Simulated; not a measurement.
# Cm2Cl6, PBE: a self-consistent calculation at fixed positions

Program: an electronic-structure code (development build), plane waves with its own PAW datasets. The cell matches entry 4031518 of the Crystallography Open Database, at 1.028 times its volume per atom.

## Input

Lengths are in Å, energies in eV and positions fractional. Keys for the starting density, mixing and convergence are left out.

```yaml
crystal:
  lattice:
    - [3.720714, 6.444464, 0.0]
    - [-3.720714, 6.444464, 0.0]
    - [0.0, 0.0, 4.223096]
  atoms:
    - { symbol: Cm, position: [0.3333, 0.3334, 0.25] }
    - { symbol: Cm, position: [0.6666, 0.6667, 0.75] }
    - { symbol: Cl, position: [0.3882, 0.9136, 0.25] }
    - { symbol: Cl, position: [0.0864, 0.3018, 0.75] }
    - { symbol: Cl, position: [0.6982, 0.3882, 0.25] }
    - { symbol: Cl, position: [0.6118, 0.0864, 0.75] }
    - { symbol: Cl, position: [0.9136, 0.6982, 0.25] }
    - { symbol: Cl, position: [0.3018, 0.6118, 0.75] }
kpoints:
  mp_grid: { grid: [3, 3, 4], shift: [0.0, 0.0, 0.5] }
magnetization:
  spin_polarized: false
scf:
  occupations: { method: fermi_dirac }
  lower_state_search: "off"
hamiltonian:
  pseudopotentials: { kind: paw }
  xc: pbe
basis:
  ecutwfc: 420
```

## Result

- Free energy: -38871.9598 eV per cell, -4858.9950 eV per atom (its zero depends on the PAW datasets)
- Energy extrapolated to zero smearing: -38871.1643 eV per cell
- Valence electrons: 78
- k-points at the start of the run: 10
- Spin: not polarised

Electrons near each atom are the smooth valence density's integral over a sphere (radii in Å: Cm 1.40, Cl 1.28). The spheres may overlap, only waves up to 11 Å⁻¹ are summed, and the values aren't ionic charges.

| Atom | Electrons |
|---|---|
| Cm 1 | 15.27 |
| Cm 2 | 15.27 |
| Cl 3 | 6.22 |
| Cl 4 | 6.22 |
| Cl 5 | 6.22 |
| Cl 6 | 6.22 |
| Cl 7 | 6.22 |
| Cl 8 | 6.22 |

Long-wave Fourier components of the smooth valence density, as its integral over the cell times exp(-iG·r), in electrons:

| h k l | d, Å | Re | Im |
|---|---|---|---|
| 0 1 0 | 6.444 | -17.8 | 0.00 |
| 1 0 0 | 6.444 | -17.8 | 0.00 |
| 1 1 0 | 6.444 | -17.8 | 0.00 |
| 1 -1 0 | 3.721 | 12.9 | 0.01 |
| 1 2 0 | 3.721 | 12.9 | -0.01 |
| 2 1 0 | 3.721 | 12.9 | 0.01 |
| 0 1 1 | 3.532 | -12.1 | 0.01 |
| 0 1 -1 | 3.532 | 12.1 | -0.01 |
| 1 0 1 | 3.532 | -12.1 | -0.01 |
| 1 0 -1 | 3.532 | 12.1 | 0.01 |
| 1 1 1 | 3.532 | 12.1 | 0.00 |
| 1 1 -1 | 3.532 | -12.1 | 0.00 |
| 0 2 0 | 3.222 | -11.4 | 0.01 |
| 2 0 0 | 3.222 | -11.4 | -0.01 |

This state isn't known to be the ground state.
